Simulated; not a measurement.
# Cd2Sb2Ba, PBE: a self-consistent calculation at fixed positions

Program: an electronic-structure code (development build), plane waves with its own PAW datasets. The cell is a known structure type with other elements put in, then strained and with its atoms displaced. It was generated, and needn't be a real material.

## Input

Lengths are in Å, energies in eV and positions fractional. Keys for the starting density, mixing and convergence are left out.

```yaml
crystal:
  lattice:
    - [2.625667, 4.355942, -0.007373]
    - [-2.504371, 4.285912, 0.004088]
    - [-0.019461, -0.00322, 8.484557]
  atoms:
    - { symbol: Cd, position: [0.326999, 0.334885, 0.617628] }
    - { symbol: Cd, position: [0.635309, 0.702436, 0.385954] }
    - { symbol: Sb, position: [0.328948, 0.330519, 0.299661] }
    - { symbol: Sb, position: [0.6851, 0.616671, 0.714911] }
    - { symbol: Ba, position: [0.012169, 0.978132, 0.017036] }
kpoints:
  mp_grid: { grid: [4, 4, 2], shift: [0.5, 0.0, 0.0] }
magnetization:
  spin_polarized: false
scf:
  occupations: { method: fermi_dirac }
  lower_state_search: "off"
hamiltonian:
  pseudopotentials: { kind: paw }
  xc: pbe
basis:
  ecutwfc: 420
```

## Result

- Free energy: -35429.5580 eV per cell, -7085.9116 eV per atom (its zero depends on the PAW datasets)
- Energy extrapolated to zero smearing: -35429.5529 eV per cell
- Valence electrons: 80
- k-points at the start of the run: 16
- Spin: not polarised

Electrons near each atom are the smooth valence density's integral over a sphere (radii in Å: Cd 1.40, Sb 1.40, Ba 1.40). The spheres may overlap, only waves up to 11 Å⁻¹ are summed, and the values aren't ionic charges.

| Atom | Electrons |
|---|---|
| Cd 1 | 18.70 |
| Cd 2 | 18.68 |
| Sb 3 | 13.16 |
| Sb 4 | 13.11 |
| Ba 5 | 7.29 |

Long-wave Fourier components of the smooth valence density, as its integral over the cell times exp(-iG·r), in electrons:

| h k l | d, Å | Re | Im |
|---|---|---|---|
| 0 0 1 | 8.485 | -27.1 | -0.22 |
| 1 0 0 | 4.465 | -22.8 | -2.17 |
| 0 1 0 | 4.357 | -21.6 | -0.08 |
| 1 1 0 | 4.320 | -21.3 | -0.89 |
| 0 0 2 | 4.242 | -10.4 | 0.52 |
| 1 0 -1 | 3.958 | 22.5 | -0.32 |
| 1 0 1 | 3.944 | 18.8 | 3.78 |
| 0 1 1 | 3.882 | 20.3 | -4.95 |
| 0 1 -1 | 3.871 | 14.5 | 6.31 |
| 1 1 -1 | 3.850 | 18.5 | -1.51 |
| 1 1 1 | 3.849 | 20.4 | 1.42 |
| 1 0 -2 | 3.082 | 22.6 | 3.35 |
| 1 0 2 | 3.069 | -5.70 | -5.38 |
| 0 1 2 | 3.045 | -5.48 | 4.61 |

This state isn't known to be the ground state.
